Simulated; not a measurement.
# Fe4C4O12, PBE +U: a self-consistent calculation at fixed positions

Program: an electronic-structure code (development build), plane waves with its own PAW datasets. The cell matches entry 9016640 of the Crystallography Open Database, at 0.979 times its volume per atom.

## Input

Lengths are in Å, energies in eV and positions fractional. Keys for the starting density, mixing and convergence are left out.

```yaml
crystal:
  lattice:
    - [0.0, 2.68098581, 10.13598301]
    - [-2.3218103, -1.34050284, 10.13598301]
    - [2.3218103, -1.34050284, 10.13598301]
  atoms:
    - { symbol: Fe, position: [0.0, 0.0, 0.0] }
    - { symbol: Fe, position: [0.5, 0.5, 0.5] }
    - { symbol: Fe, position: [0.25, 0.25, 0.25] }
    - { symbol: Fe, position: [0.75, 0.75, 0.75] }
    - { symbol: C, position: [0.125, 0.125, 0.125] }
    - { symbol: C, position: [0.625, 0.625, 0.625] }
    - { symbol: C, position: [0.375, 0.375, 0.375] }
    - { symbol: C, position: [0.875, 0.875, 0.875] }
    - { symbol: O, position: [0.125, 0.8509, 0.3991] }
    - { symbol: O, position: [0.625, 0.3509, 0.8991] }
    - { symbol: O, position: [0.3991, 0.125, 0.8509] }
    - { symbol: O, position: [0.8991, 0.625, 0.3509] }
    - { symbol: O, position: [0.3509, 0.8991, 0.625] }
    - { symbol: O, position: [0.8509, 0.3991, 0.125] }
    - { symbol: O, position: [0.375, 0.6491, 0.1009] }
    - { symbol: O, position: [0.875, 0.1491, 0.6009] }
    - { symbol: O, position: [0.1009, 0.375, 0.6491] }
    - { symbol: O, position: [0.6009, 0.875, 0.1491] }
    - { symbol: O, position: [0.1491, 0.6009, 0.875] }
    - { symbol: O, position: [0.6491, 0.1009, 0.375] }
kpoints:
  mp_grid: { grid: [5, 5, 5], shift: [0.0, 0.0, 0.0] }
magnetization:
  spin_polarized: true
scf:
  occupations: { method: fermi_dirac }
hamiltonian:
  pseudopotentials: { kind: paw }
  xc: pbe
  hubbard:
    projectors: all-electron-ortho-atomic
    sites: [{ species: Fe, l: d, u_eff: 2.82 }]
basis:
  ecutwfc: 420
```

## Result

- Free energy: -25726.4557 eV per cell, -1286.3228 eV per atom (its zero depends on the PAW datasets)
- Energy extrapolated to zero smearing: -25726.4557 eV per cell
- Valence electrons: 152
- k-points at the start of the run: 63 (the crystal's symmetry wasn't imposed)
- Spin: collinear
- Total spin moment of the cell: about 0.0 μB

Electrons near each atom are the smooth valence density's integral over a sphere (radii in Å: Fe 1.40, C 1.06, O 0.95). The spheres may overlap, only waves up to 11 Å⁻¹ are summed, and the values aren't ionic charges. The spin moments are the program's own, from other spheres that don't overlap.

| Atom | Electrons | Spin moment, μB |
|---|---|---|
| Fe 1 | 15.36 | -3.43 |
| Fe 2 | 15.36 | -3.43 |
| Fe 3 | 15.36 | 3.43 |
| Fe 4 | 15.36 | 3.43 |
| C 5 | 6.12 | 0.00 |
| C 6 | 6.12 | 0.00 |
| C 7 | 6.12 | 0.00 |
| C 8 | 6.12 | 0.00 |
| O 9 | 6.02 | 0.00 |
| O 10 | 6.02 | 0.00 |
| O 11 | 6.02 | 0.00 |
| O 12 | 6.02 | 0.00 |
| O 13 | 6.02 | 0.00 |
| O 14 | 6.02 | 0.00 |
| O 15 | 6.02 | 0.00 |
| O 16 | 6.02 | 0.00 |
| O 17 | 6.02 | 0.00 |
| O 18 | 6.02 | 0.00 |
| O 19 | 6.02 | 0.00 |
| O 20 | 6.02 | 0.00 |

Long-wave Fourier components of the smooth valence density, as its integral over the cell times exp(-iG·r), in electrons:

| h k l | d, Å | Re | Im |
|---|---|---|---|
| 1 0 1 | 3.888 | 0.06 | 0.00 |
| 1 1 0 | 3.888 | -0.06 | 0.00 |
| 1 1 2 | 3.555 | 26.0 | 0.00 |
| 1 2 1 | 3.555 | 26.0 | 0.00 |
| 2 1 1 | 3.555 | 25.9 | 0.00 |
| 2 3 3 | 2.762 | 62.3 | 0.00 |
| 3 2 3 | 2.762 | 62.2 | 0.00 |
| 3 3 2 | 2.762 | 62.2 | 0.00 |
| 4 4 4 | 2.534 | -13.0 | 0.00 |
| 3 3 4 | 2.425 | 0.35 | 0.00 |
| 3 4 3 | 2.425 | -0.35 | 0.00 |
| 0 1 -1 | 2.322 | 25.7 | 0.00 |
| 1 0 -1 | 2.322 | 25.6 | 0.00 |
| 1 -1 0 | 2.322 | 25.6 | 0.00 |

This state isn't known to be the ground state.
